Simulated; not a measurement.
# Cd2V4O8, PBE: a self-consistent calculation at fixed positions

Program: an electronic-structure code (development build), plane waves with its own PAW datasets. The cell is strained, with displaced atoms. It was generated, and needn't be a real material.

## Input

Lengths are in Å, energies in eV and positions fractional. Keys for the starting density, mixing and convergence are left out.

```yaml
crystal:
  lattice:
    - [0.003862, 4.262668, 4.407389]
    - [4.407424, -0.029912, 4.441163]
    - [4.443731, 4.332748, -0.066218]
  atoms:
    - { symbol: Cd, position: [0.994501, 0.993291, 0.992922] }
    - { symbol: Cd, position: [0.278376, 0.238896, 0.256459] }
    - { symbol: V, position: [0.666854, 0.613908, 0.618295] }
    - { symbol: V, position: [0.110101, 0.633927, 0.647654] }
    - { symbol: V, position: [0.585859, 0.648174, 0.141576] }
    - { symbol: V, position: [0.633453, 0.109601, 0.620554] }
    - { symbol: O, position: [0.402503, 0.393625, 0.382566] }
    - { symbol: O, position: [0.457821, 0.839723, 0.841185] }
    - { symbol: O, position: [0.383339, 0.374424, 0.82283] }
    - { symbol: O, position: [0.870627, 0.41743, 0.857113] }
    - { symbol: O, position: [0.829236, 0.38572, 0.402114] }
    - { symbol: O, position: [0.855286, 0.885508, 0.829962] }
    - { symbol: O, position: [0.41194, 0.824785, 0.375594] }
    - { symbol: O, position: [0.890819, 0.839203, 0.436852] }
kpoints:
  mp_grid: { grid: [4, 4, 4], shift: [0.0, 0.0, 0.5] }
magnetization:
  spin_polarized: false
scf:
  occupations: { method: fermi_dirac }
  lower_state_search: "off"
hamiltonian:
  pseudopotentials: { kind: paw }
  xc: pbe
basis:
  ecutwfc: 420
```

## Result

- Free energy: -32701.7076 eV per cell, -2335.8363 eV per atom (its zero depends on the PAW datasets)
- Energy extrapolated to zero smearing: -32701.4218 eV per cell
- Valence electrons: 140
- k-points at the start of the run: 32
- Spin: not polarised

Electrons near each atom are the smooth valence density's integral over a sphere (radii in Å: Cd 1.40, V 1.40, O 0.95). The spheres may overlap, only waves up to 11 Å⁻¹ are summed, and the values aren't ionic charges.

| Atom | Electrons |
|---|---|
| Cd 1 | 18.79 |
| Cd 2 | 18.88 |
| V 3 | 12.72 |
| V 4 | 12.91 |
| V 5 | 12.77 |
| V 6 | 12.86 |
| O 7 | 5.72 |
| O 8 | 5.73 |
| O 9 | 5.66 |
| O 10 | 5.70 |
| O 11 | 5.66 |
| O 12 | 5.77 |
| O 13 | 5.73 |
| O 14 | 5.75 |

Long-wave Fourier components of the smooth valence density, as its integral over the cell times exp(-iG·r), in electrons:

| h k l | d, Å | Re | Im |
|---|---|---|---|
| 0 0 1 | 5.143 | -5.13 | 4.44 |
| 0 1 0 | 5.087 | 0.14 | 4.67 |
| 1 1 1 | 5.041 | -0.93 | -3.15 |
| 1 0 0 | 5.034 | -3.99 | 5.23 |
| 1 1 0 | 4.456 | -2.15 | 3.49 |
| 0 1 1 | 4.423 | 0.76 | 0.60 |
| 1 0 1 | 4.312 | -5.54 | 5.19 |
| 1 0 -1 | 3.151 | 29.9 | -11.6 |
| 0 1 -1 | 3.135 | 28.9 | -0.12 |
| 1 2 1 | 3.128 | 28.4 | 0.24 |
| 1 1 2 | 3.102 | 29.7 | -0.21 |
| 1 -1 0 | 3.074 | 28.0 | -1.53 |
| 2 1 1 | 3.064 | 28.4 | 2.92 |
| 1 1 -1 | 2.702 | 25.0 | -17.5 |

This state isn't known to be the ground state.
